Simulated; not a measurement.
# O4S4La4Cu4, LDA: a self-consistent calculation at fixed positions

Program: an electronic-structure code (development build), plane waves with its own PAW datasets. The cell is a slab in vacuum. It was generated, and needn't be a real material.

## Input

Lengths are in Å, energies in eV and positions fractional. Keys for the starting density, mixing and convergence are left out.

```yaml
crystal:
  lattice:
    - [8.459725, 0.0, 0.0]
    - [0.148462, 4.069017, 0.0]
    - [0.0, 0.0, 22.14414213]
  atoms:
    - { symbol: O, position: [0.016685, 0.282548, 0.36284951] }
    - { symbol: O, position: [0.01551, 0.250082, 0.54137283] }
    - { symbol: O, position: [0.016363, 0.840709, 0.45900101] }
    - { symbol: O, position: [0.014536, 0.784045, 0.64246166] }
    - { symbol: S, position: [0.678663, 0.250356, 0.44693467] }
    - { symbol: S, position: [0.676546, 0.252167, 0.63280318] }
    - { symbol: S, position: [0.323371, 0.774114, 0.35987864] }
    - { symbol: S, position: [0.336716, 0.713004, 0.5473515] }
    - { symbol: La, position: [0.166597, 0.294081, 0.46506436] }
    - { symbol: La, position: [0.174353, 0.273776, 0.6407231] }
    - { symbol: La, position: [0.86107, 0.754601, 0.36325488] }
    - { symbol: La, position: [0.85941, 0.812166, 0.54859281] }
    - { symbol: Cu, position: [0.505142, 0.264325, 0.35753834] }
    - { symbol: Cu, position: [0.49733, 0.291161, 0.54620927] }
    - { symbol: Cu, position: [0.518017, 0.758058, 0.45813083] }
    - { symbol: Cu, position: [0.515314, 0.758831, 0.63863772] }
kpoints:
  mp_grid: { grid: [2, 5, 1], shift: [0.0, 0.0, 0.0] }
magnetization:
  spin_polarized: false
scf:
  occupations: { method: fermi_dirac }
hamiltonian:
  pseudopotentials: { kind: paw }
  xc: lda
basis:
  ecutwfc: 420
```

## Result

- Free energy: -56240.4871 eV per cell, -3515.0304 eV per atom (its zero depends on the PAW datasets)
- Energy extrapolated to zero smearing: -56240.4470 eV per cell
- Valence electrons: 168
- k-points at the start of the run: 6
- Spin: not polarised

Electrons near each atom are the smooth valence density's integral over a sphere (radii in Å: O 0.95, S 1.32, La 1.40, Cu 1.40). The spheres may overlap, only waves up to 11 Å⁻¹ are summed, and the values aren't ionic charges.

| Atom | Electrons |
|---|---|
| O 1 | 5.53 |
| O 2 | 5.71 |
| O 3 | 5.64 |
| O 4 | 5.54 |
| S 5 | 5.30 |
| S 6 | 5.24 |
| S 7 | 5.08 |
| S 8 | 5.43 |
| La 9 | 8.38 |
| La 10 | 8.13 |
| La 11 | 8.19 |
| La 12 | 8.24 |
| Cu 13 | 18.24 |
| Cu 14 | 18.63 |
| Cu 15 | 18.39 |
| Cu 16 | 18.32 |

Long-wave Fourier components of the smooth valence density, as its integral over the cell times exp(-iG·r), in electrons:

| h k l | d, Å | Re | Im |
|---|---|---|---|
| 0 0 1 | 22.144 | -133 | 0.98 |
| 0 0 2 | 11.072 | 53.9 | -2.08 |
| 1 0 0 | 8.454 | -38.5 | -0.05 |
| 1 0 1 | 7.898 | 33.0 | -0.49 |
| 1 0 -1 | 7.898 | 27.9 | 0.40 |
| 0 0 3 | 7.381 | 15.1 | 2.94 |
| 1 0 2 | 6.719 | -14.8 | 1.39 |
| 1 0 -2 | 6.719 | -8.87 | -1.58 |
| 1 0 3 | 5.560 | -4.05 | -1.41 |
| 1 0 -3 | 5.560 | -6.05 | 3.65 |
| 0 0 4 | 5.536 | -34.8 | -2.88 |
| 1 0 4 | 4.631 | 11.9 | -0.57 |
| 1 0 -4 | 4.631 | 8.82 | -4.99 |
| 0 0 5 | 4.429 | 8.90 | 1.51 |

This state isn't known to be the ground state.
